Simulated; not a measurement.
# NiCl2, a composed functional: a self-consistent calculation at fixed positions

Program: an electronic-structure code (development build), plane waves with its own PAW datasets. The cell is strained, with displaced atoms. It was generated, and needn't be a real material.

## Input

Lengths are in Å, energies in eV and positions fractional. Keys for the starting density, mixing and convergence are left out.

```yaml
crystal:
  lattice:
    - [3.697654, -0.056488, -0.033212]
    - [-1.897747, 3.127633, -0.016679]
    - [-0.021553, -2.128939, 5.84407]
  atoms:
    - { symbol: Ni, position: [0.999411, 0.001285, 0.999744], spin: 2.0 }
    - { symbol: Cl, position: [0.217156, 0.48567, 0.754719], spin: 0.0 }
    - { symbol: Cl, position: [0.764307, 0.491833, 0.239411], spin: 0.0 }
kpoints:
  mp_grid: { grid: [4, 4, 2], shift: [0, 0, 0] }
magnetization:
  spin_polarized: true
scf:
  occupations: { method: methfessel_paxton, width: 0.0465 }
hamiltonian:
  pseudopotentials: { kind: paw }
  xc: { exchange: pbe, correlation: pbe, exx: { coeff: 0.068 } }
basis:
  ecutwfc: 420
```

## Result

The hybrid ran on the mesh above. Its free energy and density were then corrected to a 6×6×3 mesh, by adding the change that a PBE run showed between the two meshes.

- Free energy: -8000.6833 eV per cell, -2666.8944 eV per atom (its zero depends on the PAW datasets)
- Valence electrons: 32
- k-points at the start of the run: 20
- Spin: collinear
- Total spin moment of the cell: about 2.0 μB

Electrons near each atom are the smooth valence density's integral over a sphere (radii in Å: Ni 1.38, Cl 1.28). The spheres may overlap, only waves up to 11 Å⁻¹ are summed, and the values aren't ionic charges. The spin moments are the program's own, from other spheres that don't overlap.

| Atom | Electrons | Spin moment, μB |
|---|---|---|
| Ni 1 | 16.98 | 1.58 |
| Cl 2 | 6.17 | 0.18 |
| Cl 3 | 6.18 | 0.18 |

Long-wave Fourier components of the smooth valence density, as the integral over the cell of the density times exp(-iG·r), in electrons:

| h k l | d, Å | Re | Im |
|---|---|---|---|
| 0 0 1 | 5.820 | 16.9 | 0.04 |
| 1 -1 0 | 3.168 | 12.8 | 0.17 |
| 1 0 0 | 3.068 | 14.6 | 0.11 |
| 0 1 -1 | 3.062 | 13.0 | -0.16 |
| 1 -1 1 | 3.015 | 6.44 | 0.14 |
| 1 0 -1 | 2.973 | 6.64 | -0.24 |
| 0 0 2 | 2.910 | 6.67 | -0.20 |
| 0 1 0 | 2.899 | 6.61 | -0.58 |
| 1 -1 -1 | 2.597 | 17.9 | -0.04 |
| 0 1 -2 | 2.553 | 17.6 | 0.04 |
| 1 0 1 | 2.512 | 17.3 | 0.45 |
| 1 0 -2 | 2.363 | 10.6 | -0.02 |
| 1 -1 2 | 2.361 | 11.9 | 0.18 |
| 0 1 1 | 2.292 | 11.4 | -0.10 |

This state isn't known to be the ground state. The atoms' spin moments are those before the correction to the finer mesh.
